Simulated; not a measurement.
# Yb4Ge8Co4, r2SCAN: a self-consistent calculation at fixed positions

Program: an electronic-structure code (development build), plane waves with its own PAW datasets. The cell is a known structure type with other elements put in, at an estimated volume. It was generated, and needn't be a real material.

## Input

Lengths are in Å, energies in eV and positions fractional. Keys for the starting density, mixing and convergence are left out.

```yaml
crystal:
  lattice:
    - [0.0, 8.52155925, 0.0]
    - [4.13908907, 0.0, 0.0]
    - [2.06954454, 4.26077963, -7.96320955]
  atoms:
    - { symbol: Yb, position: [0.29667, 0.29667, 0.40666] }
    - { symbol: Yb, position: [0.70333, 0.70333, 0.59334] }
    - { symbol: Yb, position: [0.73885, 0.5, 0.0] }
    - { symbol: Yb, position: [0.26115, 0.5, 0.0] }
    - { symbol: Ge, position: [0.6464, 0.30344, 0.39312] }
    - { symbol: Ge, position: [0.96048, 0.30344, 0.39312] }
    - { symbol: Ge, position: [0.3536, 0.69656, 0.60688] }
    - { symbol: Ge, position: [0.03952, 0.69656, 0.60688] }
    - { symbol: Ge, position: [0.07936, 0.07936, 0.84128] }
    - { symbol: Ge, position: [0.92064, 0.92064, 0.15872] }
    - { symbol: Ge, position: [0.42308, 0.92308, 0.15384] }
    - { symbol: Ge, position: [0.57692, 0.07692, 0.84616] }
    - { symbol: Co, position: [0.39905, 0.14754, 0.70492] }
    - { symbol: Co, position: [0.89603, 0.14754, 0.70492] }
    - { symbol: Co, position: [0.60095, 0.85246, 0.29508] }
    - { symbol: Co, position: [0.10397, 0.85246, 0.29508] }
kpoints:
  mp_grid: { grid: [3, 5, 3], shift: [0.0, 0.5, 0.5] }
magnetization:
  spin_polarized: false
scf:
  occupations: { method: gaussian, width: 0.0129 }
  lower_state_search: standard
hamiltonian:
  pseudopotentials: { kind: paw }
  xc: r2scan
basis:
  ecutwfc: 500
```

## Result

- Free energy: -110180.1813 eV per cell, -6886.2613 eV per atom (its zero depends on the PAW datasets)
- Energy extrapolated to zero smearing: -110180.1802 eV per cell
- Valence electrons: 276
- k-points at the start of the run: 16
- Spin: not polarised

Electrons near each atom are the smooth valence density's integral over a sphere (radii in Å: Yb 1.40, Ge 1.40, Co 1.39). The spheres may overlap, only waves up to 11 Å⁻¹ are summed, and the values aren't ionic charges.

| Atom | Electrons |
|---|---|
| Yb 1 | 22.13 |
| Yb 2 | 22.13 |
| Yb 3 | 22.00 |
| Yb 4 | 22.00 |
| Ge 5 | 13.19 |
| Ge 6 | 13.19 |
| Ge 7 | 13.19 |
| Ge 8 | 13.19 |
| Ge 9 | 13.05 |
| Ge 10 | 13.05 |
| Ge 11 | 13.22 |
| Ge 12 | 13.22 |
| Co 13 | 16.98 |
| Co 14 | 16.98 |
| Co 15 | 16.98 |
| Co 16 | 16.98 |

Long-wave Fourier components of the smooth valence density, as its integral over the cell times exp(-iG·r), in electrons:

| h k l | d, Å | Re | Im |
|---|---|---|---|
| 0 0 1 | 7.963 | -22.6 | 0.00 |
| 1 0 0 | 7.514 | -7.15 | 0.00 |
| 1 0 1 | 7.514 | -7.15 | 0.00 |
| 1 0 -1 | 4.506 | 5.57 | 0.00 |
| 1 0 2 | 4.506 | 5.57 | 0.00 |
| 2 0 1 | 4.261 | -30.1 | 0.00 |
| 0 1 0 | 4.006 | 10.2 | 0.00 |
| 0 1 1 | 4.006 | 10.2 | 0.00 |
| 0 0 2 | 3.982 | -2.83 | 0.00 |
| 2 0 0 | 3.757 | -14.2 | 0.00 |
| 2 0 2 | 3.757 | -14.2 | 0.00 |
| 1 -1 0 | 3.723 | 14.9 | 0.00 |
| 1 1 1 | 3.723 | 14.9 | 0.00 |
| 1 -1 1 | 3.373 | -9.33 | 0.00 |

This state isn't known to be the ground state.
